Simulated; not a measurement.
# Ba2Ti2O6, r2SCAN: a self-consistent calculation at fixed positions

Program: an electronic-structure code (development build), plane waves with its own PAW datasets. The cell matches entry 9014179 of the Crystallography Open Database, at 1.034 times its volume per atom.

## Input

Lengths are in Å, energies in eV and positions fractional. Keys for the starting density, mixing and convergence are left out.

```yaml
crystal:
  lattice:
    - [4.0511837, 0.0, 0.0]
    - [0.02178458, 8.10234716, 0.0]
    - [0.01089229, 0.01086195, 4.05115336]
  atoms:
    - { symbol: Ba, position: [0.0, 0.0, 0.0] }
    - { symbol: Ba, position: [0.0, 0.5, 0.0] }
    - { symbol: Ti, position: [0.4864, 0.2432, 0.4864] }
    - { symbol: Ti, position: [0.4864, 0.7432, 0.4864] }
    - { symbol: O, position: [0.5093, 0.25465, 0.0181] }
    - { symbol: O, position: [0.5093, 0.75465, 0.0181] }
    - { symbol: O, position: [0.0181, 0.25465, 0.5093] }
    - { symbol: O, position: [0.0181, 0.75465, 0.5093] }
    - { symbol: O, position: [0.5093, 0.00905, 0.5093] }
    - { symbol: O, position: [0.5093, 0.50905, 0.5093] }
kpoints:
  mp_grid: { grid: [5, 3, 5], shift: [0.5, 0.0, 0.5] }
magnetization:
  spin_polarized: false
scf:
  occupations: { method: gaussian, width: 0.1433 }
hamiltonian:
  pseudopotentials: { kind: paw }
  xc: r2scan
basis:
  ecutwfc: 500
```

## Result

- Free energy: -20367.6246 eV per cell, -2036.7625 eV per atom (its zero depends on the PAW datasets)
- Energy extrapolated to zero smearing: -20367.6246 eV per cell
- Valence electrons: 80
- k-points at the start of the run: 24
- Spin: not polarised

Electrons near each atom are the smooth valence density's integral over a sphere (radii in Å: Ba 1.40, Ti 1.40, O 0.95). The spheres may overlap, only waves up to 11 Å⁻¹ are summed, and the values aren't ionic charges.

| Atom | Electrons |
|---|---|
| Ba 1 | 7.41 |
| Ba 2 | 7.41 |
| Ti 3 | 11.67 |
| Ti 4 | 11.67 |
| O 5 | 5.73 |
| O 6 | 5.73 |
| O 7 | 5.73 |
| O 8 | 5.73 |
| O 9 | 5.73 |
| O 10 | 5.73 |

Long-wave Fourier components of the smooth valence density, as its integral over the cell times exp(-iG·r), in electrons:

| h k l | d, Å | Re | Im |
|---|---|---|---|
| 0 2 0 | 4.051 | -17.0 | -1.49 |
| 0 0 1 | 4.051 | -17.0 | -1.49 |
| 1 0 0 | 4.051 | -17.0 | -1.49 |
| 0 2 1 | 2.868 | 11.2 | 4.44 |
| 1 2 0 | 2.868 | 11.2 | 4.44 |
| 1 0 1 | 2.868 | 11.2 | 4.44 |
| 0 2 -1 | 2.861 | 11.2 | 0.00 |
| 1 -2 0 | 2.861 | 11.2 | 0.00 |
| 1 0 -1 | 2.861 | 11.2 | 0.00 |
| 1 2 1 | 2.345 | 14.3 | -8.13 |
| 1 -2 1 | 2.337 | 14.4 | -2.72 |
| 1 2 -1 | 2.337 | 14.4 | -2.72 |
| 1 -2 -1 | 2.337 | 14.4 | 2.72 |
| 0 4 0 | 2.026 | 29.9 | -1.26 |

This state isn't known to be the ground state.
